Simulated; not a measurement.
# Ni2Se2TlCo, PBEsol +U with spin-orbit coupling: a self-consistent calculation at fixed positions

Program: an electronic-structure code (development build), plane waves with its own PAW datasets. The cell is a crystal's, with a point defect. It was generated, and needn't be a real material.

## Input

Lengths are in Å, energies in eV and positions fractional. Keys for the starting density, mixing and convergence are left out.

```yaml
crystal:
  lattice:
    - [0.054243, 3.944784, -0.042577]
    - [3.972552, 0.054243, 0.048371]
    - [1.929504, 2.073356, -6.88858]
  atoms:
    - { symbol: Ni, position: [0.761912, 0.248468, 0.488591], spin: 2, spin_axis: [0.25906, 0.27837, -0.92488] }
    - { symbol: Ni, position: [0.218655, 0.747515, 0.508142], spin: 2, spin_axis: [0.25906, 0.27837, -0.92488] }
    - { symbol: Se, position: [0.368071, 0.361072, 0.273279] }
    - { symbol: Se, position: [0.632907, 0.6351, 0.719376] }
    - { symbol: Tl, position: [0.984742, 0.02341, 0.004006] }
    - { symbol: Co, position: [0.185608, 0.159586, 0.646604], spin: 3, spin_axis: [0.25906, 0.27837, -0.92488] }
kpoints:
  mp_grid: { grid: [5, 5, 3], shift: [0.5, 0.5, 0.0] }
magnetization:
  noncollinear: true
  spin_orbit: true
scf:
  occupations: { method: fermi_dirac }
hamiltonian:
  pseudopotentials: { kind: paw_fr }
  xc: pbesol
  hubbard:
    projectors: all-electron-ortho-atomic
    sites:
      - { species: Co, l: d, u_eff: 4.29 }
      - { species: Ni, l: d, u_eff: 6.2 }
total_charge: -2
basis:
  ecutwfc: 420
```

## Result

- Free energy: -38850.2340 eV per cell, -6475.0390 eV per atom (its zero depends on the PAW datasets)
- Energy extrapolated to zero smearing: -38850.1987 eV per cell
- Valence electrons: 100
- k-points at the start of the run: 75
- Spin: spinor wavefunctions
- Total spin moment of the cell: about (1.6, 1.2, 0.2) μB

Electrons near each atom are the smooth valence density's integral over a sphere (radii in Å: Ni 1.38, Se 1.40, Tl 1.40, Co 1.39). The spheres may overlap, only waves up to 11 Å⁻¹ are summed, and the values aren't ionic charges. The spin moments are the program's own, under a smooth weight round each atom that overlaps its neighbours', so an atom can show some of a neighbour's spin and they needn't add up to the total.

| Atom | Electrons | Spin moment (x, y, z), μB |
|---|---|---|
| Ni 1 | 18.21 | 0.11, 0.08, 0.02 |
| Ni 2 | 18.30 | 0.12, 0.08, 0.02 |
| Se 3 | 15.26 | 0.03, 0.02, 0.01 |
| Se 4 | 15.26 | 0.02, 0.02, 0.00 |
| Tl 5 | 11.44 | 0.00, 0.00, 0.00 |
| Co 6 | 17.25 | 1.37, 0.98, 0.19 |

Eigenvalues of the Hubbard occupation matrices (spin and orbital together):

- Ni 1 3d: 0.85 0.90 0.92 0.93 0.94 0.94 0.95 0.95 0.95 0.96
- Ni 2 3d: 0.88 0.91 0.92 0.92 0.93 0.93 0.94 0.95 0.95 0.96
- Co 6 3d: 0.08 0.14 0.93 0.94 0.94 0.96 0.97 0.97 0.97 0.99

Long-wave Fourier components of the smooth valence density, as its integral over the cell times exp(-iG·r), in electrons:

| h k l | d, Å | Re | Im |
|---|---|---|---|
| 0 0 1 | 6.889 | -37.3 | 11.9 |
| 0 1 0 | 3.841 | -0.27 | -13.3 |
| 1 0 1 | 3.813 | -2.09 | 12.3 |
| 0 1 1 | 3.790 | -4.34 | 11.0 |
| 1 0 0 | 3.769 | 1.38 | -11.7 |
| 0 0 2 | 3.444 | 10.9 | -13.8 |
| 0 1 -1 | 3.041 | 14.8 | -0.04 |
| 1 0 2 | 3.025 | 13.9 | -0.48 |
| 0 1 2 | 2.967 | 16.6 | -3.79 |
| 1 0 -1 | 2.960 | 7.27 | 3.07 |
| 1 1 1 | 2.837 | 13.0 | -1.43 |
| 1 -1 0 | 2.760 | 12.4 | -2.06 |
| 1 1 0 | 2.625 | 22.3 | -8.13 |
| 1 1 2 | 2.622 | 19.7 | 10.5 |

This state isn't known to be the ground state.
